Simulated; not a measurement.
# BePdAl2Ni2, r2SCAN: a self-consistent calculation at fixed positions

Program: an electronic-structure code (development build), plane waves with its own PAW datasets. The cell is a stack of two films. It was generated, and needn't be a real material.

## Input

Lengths are in Å, energies in eV and positions fractional. Keys for the starting density, mixing and convergence are left out.

```yaml
crystal:
  lattice:
    - [2.817342, -0.007563, -0.005856]
    - [0.007563, -2.804607, -0.004113]
    - [-0.019765, 0.013882, 9.522518]
  atoms:
    - { symbol: Be, position: [0.645406, 0.398227, 0.205769] }
    - { symbol: Pd, position: [0.136106, 0.914352, 0.072783] }
    - { symbol: Al, position: [0.343535, 0.342863, 0.424667] }
    - { symbol: Al, position: [0.33398, 0.368439, 0.729466] }
    - { symbol: Ni, position: [0.861973, 0.868124, 0.578855] }
    - { symbol: Ni, position: [0.822953, 0.84257, 0.882187] }
kpoints:
  mp_grid: { grid: [6, 6, 2], shift: [0.5, 0.0, 0.5] }
magnetization:
  spin_polarized: false
scf:
  occupations: { method: fermi_dirac }
  lower_state_search: "off"
hamiltonian:
  pseudopotentials: { kind: paw }
  xc: r2scan
basis:
  ecutwfc: 500
```

## Result

- Free energy: -19850.8980 eV per cell, -3308.4830 eV per atom (its zero depends on the PAW datasets)
- Energy extrapolated to zero smearing: -19850.8594 eV per cell
- Valence electrons: 62
- k-points at the start of the run: 36
- Spin: not polarised

Electrons near each atom are the smooth valence density's integral over a sphere (radii in Å: Be 1.31, Pd 1.40, Al 1.40, Ni 1.38). The spheres may overlap, only waves up to 11 Å⁻¹ are summed, and the values aren't ionic charges.

| Atom | Electrons |
|---|---|
| Be 1 | 2.07 |
| Pd 2 | 17.84 |
| Al 3 | 2.37 |
| Al 4 | 2.64 |
| Ni 5 | 18.05 |
| Ni 6 | 18.29 |

Long-wave Fourier components of the smooth valence density, as its integral over the cell times exp(-iG·r), in electrons:

| h k l | d, Å | Re | Im |
|---|---|---|---|
| 0 0 1 | 9.522 | 10.8 | 12.2 |
| 0 0 2 | 4.761 | 17.7 | -9.11 |
| 0 0 3 | 3.174 | -7.68 | 12.4 |
| 1 0 0 | 2.817 | 21.0 | 13.3 |
| 0 1 0 | 2.805 | 24.8 | 25.5 |
| 1 0 -1 | 2.705 | 18.8 | -11.9 |
| 1 0 1 | 2.699 | -12.4 | -2.06 |
| 0 1 -1 | 2.692 | 15.3 | -0.48 |
| 0 1 1 | 2.688 | -3.77 | 9.69 |
| 1 0 -2 | 2.429 | 17.4 | 7.68 |
| 1 0 2 | 2.420 | 0.02 | -4.60 |
| 0 1 -2 | 2.420 | 9.01 | 15.5 |
| 0 1 2 | 2.413 | 11.4 | 2.25 |
| 0 0 4 | 2.381 | -18.8 | -17.6 |

This state isn't known to be the ground state.
